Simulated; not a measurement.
# Cu4S2O10, PBE: a self-consistent calculation at fixed positions

Program: an electronic-structure code (development build), plane waves with its own PAW datasets. The cell is strained, with displaced atoms. It was generated, and needn't be a real material.

## Input

Lengths are in Å, energies in eV and positions fractional. Keys for the starting density, mixing and convergence are left out.

```yaml
crystal:
  lattice:
    - [4.815445, 3.217833, -0.011817]
    - [4.820853, -3.225853, 0.003893]
    - [-0.607429, -3.205284, -6.58651]
  atoms:
    - { symbol: Cu, position: [0.508333, 0.992441, 0.006211] }
    - { symbol: Cu, position: [0.027128, 0.470985, 0.003374] }
    - { symbol: Cu, position: [0.877746, 0.081759, 0.791009] }
    - { symbol: Cu, position: [0.13623, 0.923416, 0.215456] }
    - { symbol: S, position: [0.283595, 0.599433, 0.682137] }
    - { symbol: S, position: [0.72188, 0.385365, 0.302802] }
    - { symbol: O, position: [0.47451, 0.70186, 0.78576] }
    - { symbol: O, position: [0.537742, 0.286705, 0.232876] }
    - { symbol: O, position: [0.858279, 0.295362, 0.528799] }
    - { symbol: O, position: [0.169928, 0.693332, 0.465213] }
    - { symbol: O, position: [0.14706, 0.148106, 0.99627] }
    - { symbol: O, position: [0.898057, 0.838448, 0.035663] }
    - { symbol: O, position: [0.423458, 0.299539, 0.759016] }
    - { symbol: O, position: [0.937623, 0.338169, 0.241834] }
    - { symbol: O, position: [0.575933, 0.709453, 0.252137] }
    - { symbol: O, position: [0.071015, 0.66291, 0.75821] }
kpoints:
  mp_grid: { grid: [4, 4, 3], shift: [0.5, 0.5, 0.0] }
magnetization:
  spin_polarized: false
scf:
  occupations: { method: fermi_dirac }
  lower_state_search: "off"
hamiltonian:
  pseudopotentials: { kind: paw }
  xc: pbe
basis:
  ecutwfc: 420
```

## Result

- Free energy: -33967.1146 eV per cell, -2122.9447 eV per atom (its zero depends on the PAW datasets)
- Energy extrapolated to zero smearing: -33966.9824 eV per cell
- Valence electrons: 148
- k-points at the start of the run: 24
- Spin: not polarised

Electrons near each atom are the smooth valence density's integral over a sphere (radii in Å: Cu 1.40, S 1.32, O 0.95). The spheres may overlap, only waves up to 11 Å⁻¹ are summed, and the values aren't ionic charges.

| Atom | Electrons |
|---|---|
| Cu 1 | 18.66 |
| Cu 2 | 18.92 |
| Cu 3 | 18.43 |
| Cu 4 | 18.86 |
| S 5 | 10.15 |
| S 6 | 10.21 |
| O 7 | 5.85 |
| O 8 | 6.02 |
| O 9 | 5.92 |
| O 10 | 6.01 |
| O 11 | 5.74 |
| O 12 | 5.63 |
| O 13 | 5.88 |
| O 14 | 6.05 |
| O 15 | 5.72 |
| O 16 | 5.97 |

Long-wave Fourier components of the smooth valence density, as its integral over the cell times exp(-iG·r), in electrons:

| h k l | d, Å | Re | Im |
|---|---|---|---|
| 0 0 1 | 6.595 | 42.8 | -2.77 |
| 0 1 0 | 5.058 | 14.7 | -2.84 |
| 1 0 -1 | 5.038 | 11.8 | -2.54 |
| 1 0 0 | 4.876 | 24.6 | -4.41 |
| 0 1 1 | 4.867 | 23.0 | -4.05 |
| 1 1 0 | 4.798 | 10.2 | -1.95 |
| 1 1 -1 | 4.060 | -12.1 | -1.90 |
| 1 1 1 | 3.721 | -53.9 | 1.24 |
| 0 1 -1 | 3.493 | 10.3 | -0.39 |
| 1 0 -2 | 3.477 | 10.2 | -1.26 |
| 1 0 1 | 3.320 | -2.05 | -1.96 |
| 0 1 2 | 3.309 | -4.37 | -2.77 |
| 0 0 2 | 3.297 | -10.5 | -0.89 |
| 1 -1 -1 | 3.222 | 21.2 | 2.41 |

This state isn't known to be the ground state.
